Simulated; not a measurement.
# F6CdPt, HSE06: a self-consistent calculation at fixed positions

Program: an electronic-structure code (development build), plane waves with its own PAW datasets. The cell is a known structure type with other elements put in, at an estimated volume. It was generated, and needn't be a real material.

## Input

Lengths are in Å, energies in eV and positions fractional. Keys for the starting density, mixing and convergence are left out.

```yaml
crystal:
  lattice:
    - [5.063087, 0.0, 0.0]
    - [-2.531543, 4.384763, 0.0]
    - [-2.531543, 1.461588, 4.7807]
  atoms:
    - { symbol: F, position: [0.25, 0.083, 0.751] }
    - { symbol: F, position: [0.917, 0.416, 0.751] }
    - { symbol: F, position: [0.584, 0.75, 0.751] }
    - { symbol: F, position: [0.75, 0.917, 0.249] }
    - { symbol: F, position: [0.083, 0.584, 0.249] }
    - { symbol: F, position: [0.416, 0.25, 0.249] }
    - { symbol: Cd, position: [0.5, 0.5, 0.5] }
    - { symbol: Pt, position: [0.0, 0.0, 0.0] }
kpoints:
  mp_grid: { grid: [3, 3, 2], shift: [0, 0, 0] }
magnetization:
  spin_polarized: false
scf:
  occupations: { method: fermi_dirac, width: 0.0165 }
hamiltonian:
  pseudopotentials: { kind: paw }
  xc: hse06
basis:
  ecutwfc: 420
```

## Result

The hybrid ran on the mesh above. Its free energy and density were then corrected to a 4×4×4 mesh, by adding the change that a PBE run showed between the two meshes.

- Free energy: -25627.5366 eV per cell, -3203.4421 eV per atom (its zero depends on the PAW datasets)
- Valence electrons: 80
- k-points at the start of the run: 10
- Spin: not polarised

Electrons near each atom are the smooth valence density's integral over a sphere (radii in Å: F 0.96, Cd 1.40, Pt 1.40). The spheres may overlap, only waves up to 11 Å⁻¹ are summed, and the values aren't ionic charges.

| Atom | Electrons |
|---|---|
| F 1 | 6.71 |
| F 2 | 6.71 |
| F 3 | 6.71 |
| F 4 | 6.71 |
| F 5 | 6.71 |
| F 6 | 6.71 |
| Cd 7 | 19.09 |
| Pt 8 | 16.70 |

Long-wave Fourier components of the smooth valence density, as its integral over the cell times exp(-iG·r), in electrons:

| h k l | d, Å | Re | Im |
|---|---|---|---|
| 0 0 1 | 4.781 | -2.27 | 0.00 |
| 1 -1 -1 | 4.193 | -2.62 | 0.00 |
| 0 1 0 | 4.193 | -2.62 | 0.00 |
| 1 0 0 | 4.193 | -2.62 | 0.00 |
| 0 1 1 | 3.741 | 27.5 | 0.00 |
| 1 0 -1 | 3.741 | 27.5 | 0.00 |
| 1 -1 0 | 3.741 | 27.5 | 0.00 |
| 0 1 -1 | 2.776 | 22.5 | 0.00 |
| 1 0 1 | 2.776 | 22.5 | 0.00 |
| 1 -1 -2 | 2.776 | 22.5 | 0.00 |
| 1 -2 -1 | 2.531 | 6.13 | 0.00 |
| 2 -1 -1 | 2.531 | 6.13 | 0.00 |
| 1 1 0 | 2.531 | 6.13 | 0.00 |
| 0 1 2 | 2.400 | -3.09 | 0.00 |

This state isn't known to be the ground state.
